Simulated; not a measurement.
# MgBr2, r2SCAN: a self-consistent calculation at fixed positions

Program: an electronic-structure code (development build), plane waves with its own PAW datasets. The cell matches entry 9009107 of the Crystallography Open Database, at 1.035 times its volume per atom.

## Input

Lengths are in Å, energies in eV and positions fractional. Keys for the starting density, mixing and convergence are left out.

```yaml
crystal:
  lattice:
    - [3.854378, 0.0, 0.0]
    - [-1.927189, 3.337992, 0.0]
    - [0.0, 0.0, 6.332915]
  atoms:
    - { symbol: Mg, position: [0.0, 0.0, 0.0] }
    - { symbol: Br, position: [0.33333, 0.66667, 0.25] }
    - { symbol: Br, position: [0.66667, 0.33333, 0.75] }
kpoints:
  mp_grid: { grid: [5, 5, 3], shift: [0.0, 0.0, 0.5] }
magnetization:
  spin_polarized: false
scf:
  occupations: { method: cold, width: 0.0514 }
  lower_state_search: "off"
hamiltonian:
  pseudopotentials: { kind: paw }
  xc: r2scan
basis:
  ecutwfc: 500
```

## Result

- Free energy: -7517.2110 eV per cell, -2505.7370 eV per atom (its zero depends on the PAW datasets)
- Energy extrapolated to zero smearing: -7517.2110 eV per cell
- Valence electrons: 24
- k-points at the start of the run: 12
- Spin: not polarised

Electrons near each atom are the smooth valence density's integral over a sphere (radii in Å: Mg 1.40, Br 1.40). The spheres may overlap, only waves up to 11 Å⁻¹ are summed, and the values aren't ionic charges.

| Atom | Electrons |
|---|---|
| Mg 1 | 8.77 |
| Br 2 | 6.14 |
| Br 3 | 6.14 |

Long-wave Fourier components of the smooth valence density, as its integral over the cell times exp(-iG·r), in electrons:

| h k l | d, Å | Re | Im |
|---|---|---|---|
| 0 0 1 | 6.333 | 8.84 | 0.00 |
| 0 1 0 | 3.338 | 3.87 | 0.00 |
| 1 0 0 | 3.338 | 3.87 | 0.00 |
| 1 -1 0 | 3.338 | 3.87 | 0.00 |
| 0 0 2 | 3.167 | 0.86 | 0.00 |
| 0 1 1 | 2.953 | 11.8 | 0.00 |
| 0 1 -1 | 2.953 | 2.08 | 0.00 |
| 1 0 1 | 2.953 | 2.08 | 0.00 |
| 1 0 -1 | 2.953 | 11.8 | 0.00 |
| 1 -1 1 | 2.953 | 11.8 | 0.00 |
| 1 -1 -1 | 2.953 | 2.08 | 0.00 |
| 0 1 2 | 2.297 | 7.75 | 0.00 |
| 0 1 -2 | 2.297 | 7.55 | 0.00 |
| 1 0 2 | 2.297 | 7.55 | 0.00 |

This state isn't known to be the ground state.
